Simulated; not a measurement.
# BI2BrLa, r2SCAN: a self-consistent calculation at fixed positions

Program: an electronic-structure code (development build), plane waves with its own PAW datasets. The cell is a crystal's, with a point defect. It was generated, and needn't be a real material.

## Input

Lengths are in Å, energies in eV and positions fractional. Keys for the starting density, mixing and convergence are left out.

```yaml
crystal:
  lattice:
    - [5.303979, 0.004111, -0.005825]
    - [0.004111, 5.291749, -0.041873]
    - [-0.005825, -0.041873, 5.331001]
  atoms:
    - { symbol: B, position: [0.497491, 0.500297, 0.493031] }
    - { symbol: I, position: [0.004727, 0.502441, 0.50345] }
    - { symbol: I, position: [0.507602, 0.003366, 0.505143] }
    - { symbol: Br, position: [0.497865, 0.492643, 0.000282] }
    - { symbol: La, position: [0.997875, 0.001047, 0.998941] }
kpoints:
  mp_grid: { grid: [4, 4, 4], shift: [0.0, 0.0, 0.0] }
magnetization:
  spin_polarized: false
scf:
  occupations: { method: gaussian, width: 0.0167 }
  lower_state_search: "off"
hamiltonian:
  pseudopotentials: { kind: paw }
  xc: r2scan
basis:
  ecutwfc: 500
```

## Result

- Free energy: -24270.4504 eV per cell, -4854.0901 eV per atom (its zero depends on the PAW datasets)
- Energy extrapolated to zero smearing: -24270.4488 eV per cell
- Valence electrons: 55
- k-points at the start of the run: 36
- Spin: not polarised

Electrons near each atom are the smooth valence density's integral over a sphere (radii in Å: B 1.15, I 1.40, Br 1.40, La 1.40). The spheres may overlap, only waves up to 11 Å⁻¹ are summed, and the values aren't ionic charges.

| Atom | Electrons |
|---|---|
| B 1 | 2.22 |
| I 2 | 15.10 |
| I 3 | 15.10 |
| Br 4 | 6.06 |
| La 5 | 8.03 |

Long-wave Fourier components of the smooth valence density, as its integral over the cell times exp(-iG·r), in electrons:

| h k l | d, Å | Re | Im |
|---|---|---|---|
| 0 0 1 | 5.330 | -17.9 | 0.71 |
| 1 0 0 | 5.304 | -0.22 | 0.26 |
| 0 1 0 | 5.291 | -0.23 | -0.37 |
| 0 1 -1 | 3.785 | 3.06 | -0.41 |
| 1 0 -1 | 3.764 | 3.04 | -0.17 |
| 1 0 1 | 3.756 | 3.01 | -0.18 |
| 1 1 0 | 3.749 | -12.8 | 1.65 |
| 1 -1 0 | 3.743 | -12.8 | 0.50 |
| 0 1 1 | 3.726 | 3.02 | 0.08 |
| 1 1 -1 | 3.085 | 26.5 | -0.39 |
| 1 -1 1 | 3.077 | 26.4 | -1.04 |
| 1 -1 -1 | 3.050 | 26.2 | 0.13 |
| 1 1 1 | 3.048 | 26.1 | -1.55 |
| 0 0 2 | 2.665 | 24.5 | -0.86 |

This state isn't known to be the ground state.
